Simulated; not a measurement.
# Sb2Na6, r2SCAN: a self-consistent calculation at fixed positions

Program: an electronic-structure code (development build), plane waves with its own PAW datasets. The cell is strained, with displaced atoms. It was generated, and needn't be a real material.

## Input

Lengths are in Å, energies in eV and positions fractional. Keys for the starting density, mixing and convergence are left out.

```yaml
crystal:
  lattice:
    - [5.473223, 0.022456, -0.022436]
    - [-2.717164, 4.697054, 0.043146]
    - [-0.039786, 0.065377, 9.609326]
  atoms:
    - { symbol: Sb, position: [0.326806, 0.721015, 0.201163] }
    - { symbol: Sb, position: [0.628268, 0.236952, 0.736987] }
    - { symbol: Na, position: [0.982259, 0.937188, 0.274196] }
    - { symbol: Na, position: [0.021838, 0.996864, 0.74578] }
    - { symbol: Na, position: [0.415742, 0.739985, 0.583423] }
    - { symbol: Na, position: [0.704556, 0.374683, 0.007379] }
    - { symbol: Na, position: [0.308362, 0.663158, 0.922528] }
    - { symbol: Na, position: [0.618489, 0.232285, 0.475352] }
kpoints:
  mp_grid: { grid: [4, 4, 2], shift: [0.0, 0.5, 0.0] }
magnetization:
  spin_polarized: false
scf:
  occupations: { method: fermi_dirac }
  lower_state_search: "off"
hamiltonian:
  pseudopotentials: { kind: paw }
  xc: r2scan
basis:
  ecutwfc: 500
```

## Result

- Free energy: -21931.8261 eV per cell, -2741.4783 eV per atom (its zero depends on the PAW datasets)
- Energy extrapolated to zero smearing: -21931.8213 eV per cell
- Valence electrons: 84
- k-points at the start of the run: 16
- Spin: not polarised

Electrons near each atom are the smooth valence density's integral over a sphere (radii in Å: Sb 1.40, Na 1.40). The spheres may overlap, only waves up to 11 Å⁻¹ are summed, and the values aren't ionic charges.

| Atom | Electrons |
|---|---|
| Sb 1 | 13.12 |
| Sb 2 | 13.31 |
| Na 3 | 8.28 |
| Na 4 | 8.28 |
| Na 5 | 8.30 |
| Na 6 | 8.30 |
| Na 7 | 8.33 |
| Na 8 | 8.40 |

Long-wave Fourier components of the smooth valence density, as the integral over the cell of the density times exp(-iG·r), in electrons:

| h k l | d, Å | Re | Im |
|---|---|---|---|
| 0 0 1 | 9.608 | 1.93 | 7.16 |
| 0 0 2 | 4.804 | -14.0 | -5.87 |
| 1 0 0 | 4.749 | -16.0 | -0.65 |
| 1 -1 0 | 4.715 | -21.6 | -2.38 |
| 0 1 0 | 4.708 | 4.54 | 3.99 |
| 1 0 -1 | 4.258 | 14.1 | 1.82 |
| 1 0 1 | 4.257 | -5.55 | -10.9 |
| 1 -1 -1 | 4.256 | -8.26 | 3.61 |
| 0 1 1 | 4.251 | 5.70 | 6.76 |
| 1 -1 1 | 4.209 | 3.45 | -2.02 |
| 0 1 -1 | 4.205 | -27.5 | 3.43 |
| 1 -1 -2 | 3.389 | -16.4 | -5.21 |
| 0 1 2 | 3.386 | -13.0 | -5.05 |
| 1 0 -2 | 3.378 | -11.7 | -1.19 |

This state isn't known to be the ground state.
